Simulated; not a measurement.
# Zr4O4S4, LDA: a self-consistent calculation at fixed positions

Program: an electronic-structure code (development build), plane waves with its own PAW datasets. The cell matches entry 9009070 of the Crystallography Open Database, at 1.017 times its volume per atom.

## Input

Lengths are in Å, energies in eV and positions fractional. Keys for the starting density, mixing and convergence are left out.

```yaml
crystal:
  lattice:
    - [5.7276353, 0.0, 0.0]
    - [0.0, 5.7276353, 0.0]
    - [0.0, 0.0, 5.7276353]
  atoms:
    - { symbol: Zr, position: [0.307, 0.307, 0.307] }
    - { symbol: Zr, position: [0.193, 0.693, 0.807] }
    - { symbol: Zr, position: [0.807, 0.193, 0.693] }
    - { symbol: Zr, position: [0.693, 0.807, 0.193] }
    - { symbol: O, position: [0.928, 0.928, 0.928] }
    - { symbol: O, position: [0.572, 0.072, 0.428] }
    - { symbol: O, position: [0.428, 0.572, 0.072] }
    - { symbol: O, position: [0.072, 0.428, 0.572] }
    - { symbol: S, position: [0.572, 0.572, 0.572] }
    - { symbol: S, position: [0.928, 0.428, 0.072] }
    - { symbol: S, position: [0.072, 0.928, 0.428] }
    - { symbol: S, position: [0.428, 0.072, 0.928] }
kpoints:
  mp_grid: { grid: [3, 3, 3], shift: [0.0, 0.0, 0.0] }
magnetization:
  spin_polarized: false
scf:
  occupations: { method: fermi_dirac }
  lower_state_search: "off"
hamiltonian:
  pseudopotentials: { kind: paw }
  xc: lda
basis:
  ecutwfc: 420
```

## Result

- Free energy: -22029.5341 eV per cell, -1835.7945 eV per atom (its zero depends on the PAW datasets)
- Energy extrapolated to zero smearing: -22029.5341 eV per cell
- Valence electrons: 96
- k-points at the start of the run: 4
- Spin: not polarised

Electrons near each atom are the smooth valence density's integral over a sphere (radii in Å: Zr 1.40, O 0.95, S 1.32). The spheres may overlap, only waves up to 11 Å⁻¹ are summed, and the values aren't ionic charges.

| Atom | Electrons |
|---|---|
| Zr 1 | 10.10 |
| Zr 2 | 10.10 |
| Zr 3 | 10.10 |
| Zr 4 | 10.10 |
| O 5 | 5.69 |
| O 6 | 5.69 |
| O 7 | 5.69 |
| O 8 | 5.69 |
| S 9 | 5.46 |
| S 10 | 5.46 |
| S 11 | 5.46 |
| S 12 | 5.46 |

Long-wave Fourier components of the smooth valence density, as its integral over the cell times exp(-iG·r), in electrons:

| h k l | d, Å | Re | Im |
|---|---|---|---|
| 0 1 1 | 4.050 | 0.00 | 12.1 |
| 0 1 -1 | 4.050 | 0.00 | 12.1 |
| 1 0 1 | 4.050 | 0.00 | 12.1 |
| 1 0 -1 | 4.050 | 0.00 | -12.1 |
| 1 1 0 | 4.050 | 0.00 | 12.1 |
| 1 -1 0 | 4.050 | 0.00 | 12.1 |
| 1 1 1 | 3.307 | 3.59 | 18.7 |
| 1 1 -1 | 3.307 | 3.59 | -18.7 |
| 1 -1 1 | 3.307 | 3.59 | -18.7 |
| 1 -1 -1 | 3.307 | 3.59 | 18.7 |
| 0 0 2 | 2.864 | 0.27 | 0.00 |
| 0 2 0 | 2.864 | 0.27 | 0.00 |
| 2 0 0 | 2.864 | 0.27 | 0.00 |
| 0 1 2 | 2.562 | 0.00 | 12.3 |

This state isn't known to be the ground state.
